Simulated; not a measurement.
# Al2H6, r2SCAN: a self-consistent calculation at fixed positions

Program: an electronic-structure code (development build), plane waves with its own PAW datasets. The cell matches entry 4343801 of the Crystallography Open Database, at 1.018 times its volume per atom.

## Input

Lengths are in Å, energies in eV and positions fractional. Keys for the starting density, mixing and convergence are left out.

```yaml
crystal:
  lattice:
    - [2.237609, 3.875645, 0.0]
    - [-2.237609, 3.875645, 0.0]
    - [0.0, -2.583763, 3.957489]
  atoms:
    - { symbol: Al, position: [0.0, 0.0, 0.0] }
    - { symbol: Al, position: [0.5, 0.5, 0.5] }
    - { symbol: H, position: [0.878, 0.622, 0.75] }
    - { symbol: H, position: [0.25, 0.878, 0.75] }
    - { symbol: H, position: [0.622, 0.25, 0.75] }
    - { symbol: H, position: [0.122, 0.378, 0.25] }
    - { symbol: H, position: [0.75, 0.122, 0.25] }
    - { symbol: H, position: [0.378, 0.75, 0.25] }
kpoints:
  mp_grid: { grid: [5, 5, 5], shift: [0.0, 0.0, 0.5] }
magnetization:
  spin_polarized: false
scf:
  occupations: { method: gaussian, width: 0.0339 }
  lower_state_search: "off"
hamiltonian:
  pseudopotentials: { kind: paw }
  xc: r2scan
total_charge: -1
basis:
  ecutwfc: 500
```

## Result

- Free energy: -1171.7903 eV per cell, -146.4738 eV per atom (its zero depends on the PAW datasets)
- Energy extrapolated to zero smearing: -1171.7890 eV per cell
- Valence electrons: 13
- k-points at the start of the run: 19
- Spin: not polarised

Electrons near each atom are the smooth valence density's integral over a sphere (radii in Å: Al 1.40, H 0.66). The spheres may overlap, only waves up to 11 Å⁻¹ are summed, and the values aren't ionic charges.

| Atom | Electrons |
|---|---|
| Al 1 | 2.69 |
| Al 2 | 2.69 |
| H 3 | 0.76 |
| H 4 | 0.76 |
| H 5 | 0.76 |
| H 6 | 0.76 |
| H 7 | 0.76 |
| H 8 | 0.76 |

Long-wave Fourier components of the smooth valence density, as its integral over the cell times exp(-iG·r), in electrons:

| h k l | d, Å | Re | Im |
|---|---|---|---|
| 0 1 -1 | 3.245 | 1.97 | 0.00 |
| 1 0 -1 | 3.245 | 1.97 | 0.00 |
| 1 1 0 | 3.245 | 1.97 | 0.00 |
| 0 1 1 | 2.357 | -0.37 | 0.00 |
| 1 0 1 | 2.357 | -0.37 | 0.00 |
| 1 1 -2 | 2.357 | -0.37 | 0.00 |
| 1 -1 0 | 2.238 | -1.71 | 0.00 |
| 1 2 -1 | 2.238 | -1.71 | 0.00 |
| 2 1 -1 | 2.238 | -1.71 | 0.00 |
| 0 0 2 | 1.979 | -3.22 | 0.00 |
| 1 -1 1 | 1.948 | 2.41 | 0.00 |
| 1 -1 -1 | 1.948 | -2.41 | 0.00 |
| 1 2 -2 | 1.948 | -2.41 | 0.00 |
| 2 1 -2 | 1.948 | 2.41 | 0.00 |

This state isn't known to be the ground state.
